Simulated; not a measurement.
# Se6Tl4Sn2, r2SCAN: a self-consistent calculation at fixed positions

Program: an electronic-structure code (development build), plane waves with its own PAW datasets. The cell is a known structure type with other elements put in, then strained and with its atoms displaced. It was generated, and needn't be a real material.

## Input

Lengths are in Å, energies in eV and positions fractional. Keys for the starting density, mixing and convergence are left out.

```yaml
crystal:
  lattice:
    - [0.041778, 3.970334, 0.02662]
    - [11.554102, -1.859653, -0.280479]
    - [0.693362, -0.045455, -7.632926]
  atoms:
    - { symbol: Se, position: [0.06257, 0.163864, 0.01] }
    - { symbol: Se, position: [0.944141, 0.814372, 0.042157] }
    - { symbol: Tl, position: [0.504476, 0.015515, 0.758657] }
    - { symbol: Tl, position: [0.527272, 0.005126, 0.237414] }
    - { symbol: Tl, position: [0.31849, 0.664808, 0.793701] }
    - { symbol: Tl, position: [0.722084, 0.335969, 0.243804] }
    - { symbol: Sn, position: [0.100965, 0.296185, 0.708743] }
    - { symbol: Sn, position: [0.796145, 0.722808, 0.28352] }
    - { symbol: Se, position: [0.060693, 0.136583, 0.482121] }
    - { symbol: Se, position: [0.859692, 0.818482, 0.550038] }
    - { symbol: Se, position: [0.659313, 0.442122, 0.712435] }
    - { symbol: Se, position: [0.343485, 0.587597, 0.302852] }
kpoints:
  mp_grid: { grid: [5, 2, 3], shift: [0.5, 0.5, 0.0] }
magnetization:
  spin_polarized: false
scf:
  occupations: { method: fermi_dirac }
  lower_state_search: "off"
hamiltonian:
  pseudopotentials: { kind: paw }
  xc: r2scan
basis:
  ecutwfc: 500
```

## Result

- Free energy: -90782.7020 eV per cell, -7565.2252 eV per atom (its zero depends on the PAW datasets)
- Energy extrapolated to zero smearing: -90782.6909 eV per cell
- Valence electrons: 176
- k-points at the start of the run: 15
- Spin: not polarised

Electrons near each atom are the smooth valence density's integral over a sphere (radii in Å: Se 1.40, Tl 1.40, Sn 1.40). The spheres may overlap, only waves up to 11 Å⁻¹ are summed, and the values aren't ionic charges.

| Atom | Electrons |
|---|---|
| Se 1 | 14.99 |
| Se 2 | 15.47 |
| Tl 3 | 11.19 |
| Tl 4 | 11.19 |
| Tl 5 | 11.16 |
| Tl 6 | 11.13 |
| Sn 7 | 12.19 |
| Sn 8 | 12.94 |
| Se 9 | 14.94 |
| Se 10 | 15.07 |
| Se 11 | 14.99 |
| Se 12 | 15.30 |

Long-wave Fourier components of the smooth valence density, as its integral over the cell times exp(-iG·r), in electrons:

| h k l | d, Å | Re | Im |
|---|---|---|---|
| 0 1 0 | 11.501 | 8.91 | 4.80 |
| 0 0 1 | 7.614 | -8.78 | -2.10 |
| 0 1 1 | 6.710 | 20.7 | -3.63 |
| 0 1 -1 | 6.041 | -8.36 | 3.68 |
| 0 2 0 | 5.751 | -20.6 | -9.11 |
| 0 2 1 | 4.862 | -19.4 | 5.56 |
| 0 2 -1 | 4.357 | 8.88 | -5.33 |
| 1 0 0 | 3.926 | 17.5 | 10.6 |
| 1 -1 0 | 3.897 | 28.4 | 8.04 |
| 0 3 0 | 3.834 | -5.60 | -19.3 |
| 0 0 2 | 3.807 | -24.9 | -7.88 |
| 0 1 2 | 3.743 | 30.9 | -7.84 |
| 0 3 1 | 3.592 | 8.48 | 0.39 |
| 1 1 0 | 3.558 | 4.99 | -6.31 |

This state isn't known to be the ground state.
